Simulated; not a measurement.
# Cr2InO8Sr, r2SCAN: a self-consistent calculation at fixed positions

Program: an electronic-structure code (development build), plane waves with its own PAW datasets. The cell is a known structure type with other elements put in, at an estimated volume. It was generated, and needn't be a real material.

## Input

Lengths are in Å, energies in eV and positions fractional. Keys for the starting density, mixing and convergence are left out.

```yaml
crystal:
  lattice:
    - [5.518153, 0.0, 0.0]
    - [-2.759077, 4.778861, 0.0]
    - [0.0, 0.0, 7.23137]
  atoms:
    - { symbol: Cr, position: [0.3333, 0.6667, 0.24013] }
    - { symbol: Cr, position: [0.6667, 0.3333, 0.75987] }
    - { symbol: In, position: [0.0, 0.0, 0.0] }
    - { symbol: O, position: [0.3333, 0.6667, 0.4935] }
    - { symbol: O, position: [0.6667, 0.3333, 0.5065] }
    - { symbol: Sr, position: [0.0, 0.0, 0.5] }
    - { symbol: O, position: [0.151, 0.302, 0.1738] }
    - { symbol: O, position: [0.698, 0.849, 0.1738] }
    - { symbol: O, position: [0.151, 0.849, 0.1738] }
    - { symbol: O, position: [0.302, 0.151, 0.8262] }
    - { symbol: O, position: [0.849, 0.698, 0.8262] }
    - { symbol: O, position: [0.849, 0.151, 0.8262] }
kpoints:
  mp_grid: { grid: [4, 4, 3], shift: [0.0, 0.0, 0.0] }
magnetization:
  spin_polarized: false
scf:
  occupations: { method: fermi_dirac }
  lower_state_search: "off"
hamiltonian:
  pseudopotentials: { kind: paw }
  xc: r2scan
basis:
  ecutwfc: 500
```

## Result

- Free energy: -20479.8288 eV per cell, -1706.6524 eV per atom (its zero depends on the PAW datasets)
- Energy extrapolated to zero smearing: -20479.6988 eV per cell
- Valence electrons: 99
- k-points at the start of the run: 17
- Spin: not polarised

Electrons near each atom are the smooth valence density's integral over a sphere (radii in Å: Cr 1.40, In 1.40, O 0.95, Sr 1.40). The spheres may overlap, only waves up to 11 Å⁻¹ are summed, and the values aren't ionic charges.

| Atom | Electrons |
|---|---|
| Cr 1 | 14.59 |
| Cr 2 | 14.59 |
| In 3 | 13.02 |
| O 4 | 5.49 |
| O 5 | 5.49 |
| Sr 6 | 7.89 |
| O 7 | 5.73 |
| O 8 | 5.73 |
| O 9 | 5.73 |
| O 10 | 5.73 |
| O 11 | 5.73 |
| O 12 | 5.73 |

Long-wave Fourier components of the smooth valence density, as its integral over the cell times exp(-iG·r), in electrons:

| h k l | d, Å | Re | Im |
|---|---|---|---|
| 0 0 1 | 7.231 | 9.13 | 0.00 |
| 1 -1 0 | 4.779 | 9.13 | 0.00 |
| 0 1 0 | 4.779 | 9.15 | 0.00 |
| 1 0 0 | 4.779 | 9.15 | 0.00 |
| 1 -1 1 | 3.987 | 36.4 | 0.00 |
| 1 -1 -1 | 3.987 | -13.3 | 0.00 |
| 1 0 1 | 3.987 | -13.3 | 0.00 |
| 1 0 -1 | 3.987 | 36.4 | 0.00 |
| 0 1 1 | 3.987 | 36.4 | 0.00 |
| 0 1 -1 | 3.987 | -13.3 | 0.00 |
| 0 0 2 | 3.616 | -13.4 | 0.00 |
| 1 -1 2 | 2.883 | 18.0 | 0.00 |
| 1 -1 -2 | 2.883 | 5.83 | 0.00 |
| 1 0 2 | 2.883 | 5.83 | 0.00 |

This state isn't known to be the ground state.
